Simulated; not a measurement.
# Cd2Pd2B8, r2SCAN: a self-consistent calculation at fixed positions

Program: an electronic-structure code (development build), plane waves with its own PAW datasets. The cell is disordered. It was generated, and needn't be a real material.

## Input

Lengths are in Å, energies in eV and positions fractional. Keys for the starting density, mixing and convergence are left out.

```yaml
crystal:
  lattice:
    - [5.170365, 0.150087, 0.161028]
    - [-0.79949, 4.711664, -0.470505]
    - [-1.021589, -0.514031, 5.187716]
  atoms:
    - { symbol: Cd, position: [0.436495, 0.398581, 0.852197] }
    - { symbol: Cd, position: [0.787188, 0.846133, 0.152427] }
    - { symbol: Pd, position: [0.518473, 0.968071, 0.520076] }
    - { symbol: Pd, position: [0.980003, 0.836326, 0.691148] }
    - { symbol: B, position: [0.68386, 0.429514, 0.530247] }
    - { symbol: B, position: [0.011585, 0.287976, 0.606238] }
    - { symbol: B, position: [0.408184, 0.86959, 0.877898] }
    - { symbol: B, position: [0.87792, 0.222132, 0.939749] }
    - { symbol: B, position: [0.18955, 0.742651, 0.098081] }
    - { symbol: B, position: [0.372591, 0.131913, 0.164826] }
    - { symbol: B, position: [0.41516, 0.528237, 0.282404] }
    - { symbol: B, position: [0.061286, 0.539354, 0.345114] }
kpoints:
  mp_grid: { grid: [4, 4, 4], shift: [0.5, 0.0, 0.0] }
magnetization:
  spin_polarized: false
scf:
  occupations: { method: fermi_dirac, width: 0.0146 }
  lower_state_search: "off"
hamiltonian:
  pseudopotentials: { kind: paw }
  xc: r2scan
basis:
  ecutwfc: 500
```

## Result

- Free energy: -31747.6796 eV per cell, -2645.6400 eV per atom (its zero depends on the PAW datasets)
- Energy extrapolated to zero smearing: -31747.6784 eV per cell
- Valence electrons: 100
- k-points at the start of the run: 32
- Spin: not polarised

Electrons near each atom are the smooth valence density's integral over a sphere (radii in Å: Cd 1.40, Pd 1.40, B 1.15). The spheres may overlap, only waves up to 11 Å⁻¹ are summed, and the values aren't ionic charges.

| Atom | Electrons |
|---|---|
| Cd 1 | 19.29 |
| Cd 2 | 19.17 |
| Pd 3 | 17.73 |
| Pd 4 | 17.69 |
| B 5 | 2.76 |
| B 6 | 2.71 |
| B 7 | 3.02 |
| B 8 | 2.47 |
| B 9 | 2.98 |
| B 10 | 2.89 |
| B 11 | 3.04 |
| B 12 | 2.71 |

Long-wave Fourier components of the smooth valence density, as its integral over the cell times exp(-iG·r), in electrons:

| h k l | d, Å | Re | Im |
|---|---|---|---|
| 0 0 1 | 5.148 | 0.38 | 12.8 |
| 1 0 0 | 5.029 | -11.3 | 10.1 |
| 0 1 0 | 4.671 | 14.9 | 17.4 |
| 1 0 -1 | 4.000 | -11.1 | 2.43 |
| 0 1 -1 | 3.833 | -21.1 | 3.12 |
| 1 -1 0 | 3.759 | 19.6 | -3.52 |
| 1 0 1 | 3.296 | 11.8 | -1.66 |
| 0 1 1 | 3.178 | -4.98 | -8.93 |
| 1 1 0 | 3.163 | -7.76 | 29.7 |
| 1 1 -1 | 3.051 | 17.0 | -6.18 |
| 1 -1 1 | 3.046 | 34.8 | 5.77 |
| 1 -1 -1 | 3.026 | 8.48 | -4.19 |
| 0 0 2 | 2.574 | -4.60 | -9.41 |
| 2 0 0 | 2.514 | 18.1 | 15.4 |

This state isn't known to be the ground state.
